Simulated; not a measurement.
# BaTiO3, a composed functional: a self-consistent calculation at fixed positions

Program: an electronic-structure code (development build), plane waves with its own PAW datasets. The cell matches entry 9014756 of the Crystallography Open Database, at 1.014 times its volume per atom.

## Input

Lengths are in Å, energies in eV and positions fractional. Keys for the starting density, mixing and convergence are left out.

```yaml
crystal:
  lattice:
    - [4.02266355, 0.0, 0.0]
    - [0.01038794, 4.0226535, 0.0]
    - [0.01038794, 0.01036784, 4.02263341]
  atoms:
    - { symbol: Ba, position: [0.0, 0.0, 0.0], spin: 0.0 }
    - { symbol: Ti, position: [0.486, 0.486, 0.486], spin: 1.0 }
    - { symbol: O, position: [0.5084, 0.5084, 0.0185], spin: 0.0 }
    - { symbol: O, position: [0.0185, 0.5084, 0.5084], spin: 0.0 }
    - { symbol: O, position: [0.5084, 0.0185, 0.5084], spin: 0.0 }
kpoints:
  mp_grid: { grid: [3, 3, 3], shift: [0, 0, 0] }
magnetization:
  spin_polarized: true
scf:
  occupations: { method: fermi_dirac, width: 0.0159 }
hamiltonian:
  pseudopotentials: { kind: paw }
  xc:
    exchange: pbe
    correlation: pbe
    exx: [{ coeff: 0.329, omega: 0.704 }, { coeff: 0.103 }]
basis:
  ecutwfc: 420
```

## Result

The hybrid ran on the mesh above. Its free energy and density were then corrected to a 5×5×5 mesh, by adding the change that a PBE run showed between the two meshes.

- Free energy: -10163.9823 eV per cell, -2032.7965 eV per atom (its zero depends on the PAW datasets)
- Valence electrons: 40
- k-points at the start of the run: 6
- Spin: collinear, with every site's spin moment under 0.01 μB

Electrons near each atom are the smooth valence density's integral over a sphere (radii in Å: Ba 1.40, Ti 1.40, O 0.95). The spheres may overlap, only waves up to 11 Å⁻¹ are summed, and the values aren't ionic charges.

| Atom | Electrons |
|---|---|
| Ba 1 | 7.42 |
| Ti 2 | 11.75 |
| O 3 | 5.75 |
| O 4 | 5.75 |
| O 5 | 5.75 |

Long-wave Fourier components of the smooth valence density, as its integral over the cell times exp(-iG·r), in electrons:

| h k l | d, Å | Re | Im |
|---|---|---|---|
| 0 1 0 | 4.023 | -8.48 | -0.83 |
| 1 0 0 | 4.023 | -8.48 | -0.83 |
| 0 0 1 | 4.023 | -8.48 | -0.83 |
| 0 1 1 | 2.848 | 5.49 | 2.26 |
| 1 1 0 | 2.848 | 5.49 | 2.26 |
| 1 0 1 | 2.848 | 5.49 | 2.26 |
| 0 1 -1 | 2.841 | 5.47 | 0.00 |
| 1 -1 0 | 2.841 | 5.47 | 0.00 |
| 1 0 -1 | 2.841 | 5.47 | 0.00 |
| 1 1 1 | 2.329 | 7.16 | -3.97 |
| 1 1 -1 | 2.321 | 7.18 | -1.33 |
| 1 -1 1 | 2.321 | 7.18 | -1.33 |
| 1 -1 -1 | 2.321 | 7.18 | 1.33 |
| 0 2 0 | 2.011 | 14.7 | -0.55 |

This state isn't known to be the ground state.
